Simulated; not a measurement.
# NP, r2SCAN: a self-consistent calculation at fixed positions

Program: an electronic-structure code (development build), plane waves with its own PAW datasets. The cell is a known structure type with other elements put in, at an estimated volume, with no exact symmetry. It was generated, and needn't be a real material.

## Input

Lengths are in Å, energies in eV and positions fractional. Keys for the starting density, mixing and convergence are left out.

```yaml
crystal:
  lattice:
    - [0.01326004, 2.30720819, 2.2647019]
    - [2.25955066, 0.05094045, 2.22702149]
    - [2.22010097, 2.23007808, 0.09039015]
  atoms:
    - { symbol: "N", position: [0.973127, 0.89169, 0.04466] }
    - { symbol: P, position: [0.503708, 0.467399, 0.541576] }
kpoints:
  mp_grid: { grid: [7, 7, 7], shift: [0.5, 0.0, 0.0] }
magnetization:
  spin_polarized: false
scf:
  occupations: { method: fermi_dirac, width: 0.0934 }
  lower_state_search: "off"
hamiltonian:
  pseudopotentials: { kind: paw }
  xc: r2scan
basis:
  ecutwfc: 500
```

## Result

- Free energy: -1141.8029 eV per cell, -570.9014 eV per atom (its zero depends on the PAW datasets)
- Energy extrapolated to zero smearing: -1141.8000 eV per cell
- Valence electrons: 10
- k-points at the start of the run: 172
- Spin: not polarised

Electrons near each atom are the smooth valence density's integral over a sphere (radii in Å: N 1.02, P 1.39). The spheres may overlap, only waves up to 11 Å⁻¹ are summed, and the values aren't ionic charges.

| Atom | Electrons |
|---|---|
| N 1 | 4.76 |
| P 2 | 4.52 |

Long-wave Fourier components of the smooth valence density, as its integral over the cell times exp(-iG·r), in electrons:

| h k l | d, Å | Re | Im |
|---|---|---|---|
| 1 1 1 | 2.629 | 1.36 | 1.59 |
| 1 0 0 | 2.608 | 1.76 | 0.50 |
| 0 1 0 | 2.549 | 1.21 | 1.53 |
| 0 0 1 | 2.489 | 1.73 | -0.52 |
| 1 0 1 | 2.240 | 3.06 | -0.43 |
| 0 1 1 | 2.233 | 2.89 | 0.98 |
| 1 1 0 | 2.197 | 2.14 | 1.99 |
| 2 1 1 | 1.616 | 0.82 | 0.88 |
| 1 -1 0 | 1.591 | 0.95 | -0.57 |
| 1 2 1 | 1.585 | 0.23 | 1.11 |
| 1 1 2 | 1.571 | 0.98 | 0.39 |
| 1 0 -1 | 1.547 | 0.85 | 0.45 |
| 0 1 -1 | 1.525 | 0.45 | 0.79 |
| 2 0 1 | 1.372 | 0.91 | -0.04 |

This state isn't known to be the ground state.
